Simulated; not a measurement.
# NaCl2, a composed functional: a self-consistent calculation at fixed positions

Program: an electronic-structure code (development build), plane waves with its own PAW datasets. The cell is a known structure type with other elements put in, at an estimated volume. It was generated, and needn't be a real material.

## Input

Lengths are in Å, energies in eV and positions fractional. Keys for the starting density, mixing and convergence are left out.

```yaml
crystal:
  lattice:
    - [0.014949, -1.949364, 3.162449]
    - [1.066308, -1.631941, -3.162449]
    - [5.40525, 1.631941, 3.162449]
  atoms:
    - { symbol: Na, position: [0.0, 0.0, 0.0] }
    - { symbol: Cl, position: [0.75, 0.25, 0.75] }
    - { symbol: Cl, position: [0.25, 0.75, 0.25] }
kpoints:
  mp_grid: { grid: [6, 6, 3], shift: [0.0, 0.0, 0.0] }
magnetization:
  spin_polarized: false
scf:
  occupations: { method: fermi_dirac }
  lower_state_search: "off"
hamiltonian:
  pseudopotentials: { kind: paw }
  xc: { exchange: { b88: 0.47, rpbe: 0.53 }, correlation: lyp }
basis:
  ecutwfc: 420
```

## Result

- Free energy: -3661.4161 eV per cell, -1220.4720 eV per atom (its zero depends on the PAW datasets)
- Energy extrapolated to zero smearing: -3661.3256 eV per cell
- Valence electrons: 23
- k-points at the start of the run: 34
- Spin: not polarised

Electrons near each atom are the smooth valence density's integral over a sphere (radii in Å: Na 1.40, Cl 1.28). The spheres may overlap, only waves up to 11 Å⁻¹ are summed, and the values aren't ionic charges.

| Atom | Electrons |
|---|---|
| Na 1 | 8.44 |
| Cl 2 | 6.07 |
| Cl 3 | 6.07 |

Long-wave Fourier components of the smooth valence density, as its integral over the cell times exp(-iG·r), in electrons:

| h k l | d, Å | Re | Im |
|---|---|---|---|
| 0 0 1 | 6.104 | 8.06 | 0.00 |
| 0 1 0 | 3.183 | 6.79 | 0.00 |
| 1 0 0 | 3.183 | 6.79 | 0.00 |
| 1 -1 1 | 3.162 | 6.77 | 0.00 |
| 0 0 2 | 3.052 | -0.42 | 0.00 |
| 0 1 -1 | 3.049 | -0.42 | 0.00 |
| 1 0 1 | 3.049 | -0.42 | 0.00 |
| 1 -1 0 | 3.027 | -0.37 | 0.00 |
| 0 1 1 | 2.639 | 12.0 | 0.00 |
| 1 0 -1 | 2.639 | 12.0 | 0.00 |
| 1 -1 2 | 2.630 | 11.9 | 0.00 |
| 0 1 -2 | 2.424 | 5.93 | 0.00 |
| 1 0 2 | 2.424 | 5.93 | 0.00 |
| 1 -1 -1 | 2.412 | 5.92 | 0.00 |

This state isn't known to be the ground state.
